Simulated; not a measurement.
# Cu3SbSe4, r2SCAN +U: a self-consistent calculation at fixed positions

Program: an electronic-structure code (development build), plane waves with its own PAW datasets. The cell matches entry 8104120 of the Crystallography Open Database, at 1.021 times its volume per atom.

## Input

Lengths are in Å, energies in eV and positions fractional. Keys for the starting density, mixing and convergence are left out.

```yaml
crystal:
  lattice:
    - [0.0, 5.700455, 0.0]
    - [5.700455, 0.0, 0.0]
    - [2.850228, 2.850228, -5.679409]
  atoms:
    - { symbol: Cu, position: [0.5, 0.5, 0.0] }
    - { symbol: Sb, position: [0.0, 0.0, 0.0] }
    - { symbol: Se, position: [0.61081, 0.61081, 0.26258] }
    - { symbol: Se, position: [0.38919, 0.87339, 0.73742] }
    - { symbol: Se, position: [0.12661, 0.12661, 0.26258] }
    - { symbol: Se, position: [0.87339, 0.38919, 0.73742] }
    - { symbol: Cu, position: [0.75, 0.25, 0.5] }
    - { symbol: Cu, position: [0.25, 0.75, 0.5] }
kpoints:
  mp_grid: { grid: [4, 4, 3], shift: [0.0, 0.0, 0.0] }
magnetization:
  spin_polarized: true
  magnetic_field: 40.98
scf:
  occupations: { method: tetrahedron }
hamiltonian:
  pseudopotentials: { kind: paw }
  xc: r2scan
  hubbard:
    projectors: all-electron-ortho-atomic
    sites: [{ species: Cu, l: d, u_eff: 5.64 }]
basis:
  ecutwfc: 500
```

## Result

- Free energy: -48305.8353 eV per cell, -6038.2294 eV per atom (its zero depends on the PAW datasets)
- Valence electrons: 136
- k-points at the start of the run: 17
- Spin: collinear, with every site's spin moment under 0.01 μB

Electrons near each atom are the smooth valence density's integral over a sphere (radii in Å: Cu 1.40, Sb 1.40, Se 1.40). The spheres may overlap, only waves up to 11 Å⁻¹ are summed, and the values aren't ionic charges.

| Atom | Electrons |
|---|---|
| Cu 1 | 18.55 |
| Sb 2 | 13.06 |
| Se 3 | 15.13 |
| Se 4 | 15.13 |
| Se 5 | 15.13 |
| Se 6 | 15.13 |
| Cu 7 | 18.63 |
| Cu 8 | 18.63 |

Long-wave Fourier components of the smooth valence density, as its integral over the cell times exp(-iG·r), in electrons:

| h k l | d, Å | Re | Im |
|---|---|---|---|
| 0 0 1 | 5.679 | -9.52 | 0.00 |
| 0 1 0 | 5.095 | -7.10 | 0.00 |
| 0 1 1 | 5.095 | -7.10 | 0.00 |
| 1 0 0 | 5.095 | -7.10 | 0.00 |
| 1 0 1 | 5.095 | -7.10 | 0.00 |
| 1 1 1 | 4.031 | -5.61 | 0.00 |
| 1 -1 0 | 4.031 | -5.61 | 0.00 |
| 1 1 0 | 3.287 | 55.0 | -45.7 |
| 1 1 2 | 3.287 | 55.0 | 45.7 |
| 1 -1 1 | 3.287 | 55.0 | -45.7 |
| 1 -1 -1 | 3.287 | 55.0 | 45.7 |
| 0 1 2 | 3.154 | -4.23 | 0.00 |
| 0 1 -1 | 3.154 | -4.23 | 0.00 |
| 1 0 2 | 3.154 | -4.23 | 0.00 |

This state isn't known to be the ground state.
